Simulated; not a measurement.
# K3Cl3Ni2C2O6, a composed functional: a self-consistent calculation at fixed positions

Program: an electronic-structure code (development build), plane waves with its own PAW datasets. The cell is a stack of two films. It was generated, and needn't be a real material.

## Input

Lengths are in Å, energies in eV and positions fractional. Keys for the starting density, mixing and convergence are left out.

```yaml
crystal:
  lattice:
    - [4.622146, -0.033929, -0.019223]
    - [2.340455, -4.106547, 0.078099]
    - [-0.070276, -0.370258, 17.094973]
  atoms:
    - { symbol: K, position: [0.12007, 0.485415, 0.159624] }
    - { symbol: K, position: [0.434757, 0.833594, 0.373708] }
    - { symbol: K, position: [0.766992, 0.157335, 0.583939] }
    - { symbol: Cl, position: [0.436427, 0.822059, 0.052522] }
    - { symbol: Cl, position: [0.781376, 0.158409, 0.264459] }
    - { symbol: Cl, position: [0.110585, 0.490828, 0.476468] }
    - { symbol: Ni, position: [0.849349, 0.742264, 0.941236] }
    - { symbol: Ni, position: [0.49625, 0.396919, 0.785018] }
    - { symbol: C, position: [0.176473, 0.056718, 0.86506] }
    - { symbol: C, position: [0.838168, 0.737691, 0.706821] }
    - { symbol: O, position: [0.896831, 0.338158, 0.861594] }
    - { symbol: O, position: [0.455793, 0.061669, 0.86341] }
    - { symbol: O, position: [0.164713, 0.791971, 0.863027] }
    - { symbol: O, position: [0.119822, 0.454038, 0.709596] }
    - { symbol: O, position: [0.560286, 0.733677, 0.710476] }
    - { symbol: O, position: [0.833234, 0.00896, 0.708136] }
kpoints:
  mp_grid: { grid: [5, 5, 1], shift: [0.0, 0.0, 0.5] }
magnetization:
  spin_polarized: false
scf:
  occupations: { method: fermi_dirac }
  lower_state_search: "off"
hamiltonian:
  pseudopotentials: { kind: paw }
  xc: { exchange: { pbe: 0.35, slater: 0.65 }, correlation: vwn5 }
basis:
  ecutwfc: 420
```

## Result

- Free energy: -23231.6383 eV per cell, -1451.9774 eV per atom (its zero depends on the PAW datasets)
- Energy extrapolated to zero smearing: -23231.4556 eV per cell
- Valence electrons: 128
- k-points at the start of the run: 13
- Spin: not polarised

Electrons near each atom are the smooth valence density's integral over a sphere (radii in Å: K 1.40, Cl 1.28, Ni 1.38, C 1.06, O 0.95). The spheres may overlap, only waves up to 11 Å⁻¹ are summed, and the values aren't ionic charges.

| Atom | Electrons |
|---|---|
| K 1 | 7.80 |
| K 2 | 7.80 |
| K 3 | 7.94 |
| Cl 4 | 6.14 |
| Cl 5 | 6.19 |
| Cl 6 | 6.19 |
| Ni 7 | 17.06 |
| Ni 8 | 17.27 |
| C 9 | 5.80 |
| C 10 | 5.87 |
| O 11 | 5.85 |
| O 12 | 5.88 |
| O 13 | 5.91 |
| O 14 | 5.83 |
| O 15 | 5.85 |
| O 16 | 5.95 |

Long-wave Fourier components of the smooth valence density, as its integral over the cell times exp(-iG·r), in electrons:

| h k l | d, Å | Re | Im |
|---|---|---|---|
| 0 0 1 | 17.083 | 19.2 | 42.0 |
| 0 0 2 | 8.541 | -18.9 | 22.1 |
| 0 0 3 | 5.694 | -7.92 | -2.49 |
| 0 0 4 | 4.271 | -0.47 | 9.27 |
| 0 1 0 | 4.086 | -7.21 | 9.20 |
| 1 1 0 | 4.049 | -5.44 | 15.1 |
| 0 1 1 | 4.014 | 1.37 | 8.35 |
| 1 0 0 | 3.998 | -0.66 | 11.2 |
| 1 1 1 | 3.952 | -23.4 | 7.15 |
| 0 1 -1 | 3.936 | -4.01 | 20.2 |
| 1 1 -1 | 3.928 | 1.22 | -4.12 |
| 1 0 -1 | 3.917 | 13.6 | 7.66 |
| 1 0 1 | 3.868 | -5.95 | -4.10 |
| 0 1 2 | 3.750 | 0.54 | 22.3 |

This state isn't known to be the ground state.
